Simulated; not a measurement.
# PtAl2, PBEsol: a self-consistent calculation at fixed positions

Program: an electronic-structure code (development build), plane waves with its own PAW datasets. The cell is strained, with displaced atoms. It was generated, and needn't be a real material.

## Input

Lengths are in Å, energies in eV and positions fractional. Keys for the starting density, mixing and convergence are left out.

```yaml
crystal:
  lattice:
    - [-0.005175, 2.921679, 2.914979]
    - [2.84604, 0.029168, 2.880636]
    - [2.851267, 2.892562, 0.023941]
  atoms:
    - { symbol: Pt, position: [0.989416, 0.988984, 0.012423] }
    - { symbol: Al, position: [0.248381, 0.230778, 0.265542] }
    - { symbol: Al, position: [0.755635, 0.737621, 0.761019] }
kpoints:
  mp_grid: { grid: [5, 6, 5], shift: [0.0, 0.0, 0.0] }
magnetization:
  spin_polarized: false
scf:
  occupations: { method: tetrahedron }
  lower_state_search: "off"
hamiltonian:
  pseudopotentials: { kind: paw }
  xc: pbesol
basis:
  ecutwfc: 420
```

## Result

- Free energy: -13435.3467 eV per cell, -4478.4489 eV per atom (its zero depends on the PAW datasets)
- Valence electrons: 24
- k-points at the start of the run: 76
- Spin: not polarised

Electrons near each atom are the smooth valence density's integral over a sphere (radii in Å: Pt 1.40, Al 1.40). The spheres may overlap, only waves up to 11 Å⁻¹ are summed, and the values aren't ionic charges.

| Atom | Electrons |
|---|---|
| Pt 1 | 17.51 |
| Al 2 | 2.54 |
| Al 3 | 2.55 |

Long-wave Fourier components of the smooth valence density, as its integral over the cell times exp(-iG·r), in electrons:

| h k l | d, Å | Re | Im |
|---|---|---|---|
| 1 0 0 | 3.347 | 11.9 | 0.81 |
| 1 1 1 | 3.339 | 11.8 | 0.69 |
| 0 0 1 | 3.303 | 11.7 | -0.92 |
| 0 1 0 | 3.295 | 11.8 | 0.81 |
| 1 0 1 | 2.892 | 9.65 | -0.03 |
| 1 1 0 | 2.885 | 9.53 | 1.35 |
| 0 1 1 | 2.851 | 9.56 | -0.11 |
| 2 1 1 | 2.064 | 6.38 | 0.82 |
| 1 0 -1 | 2.032 | 6.17 | 0.91 |
| 1 1 2 | 2.030 | 6.21 | -0.12 |
| 1 -1 0 | 2.030 | 6.24 | 0.00 |
| 1 2 1 | 2.024 | 6.14 | 0.79 |
| 0 1 -1 | 2.022 | 6.11 | 0.90 |
| 2 0 1 | 1.752 | 4.78 | 0.27 |

This state isn't known to be the ground state.
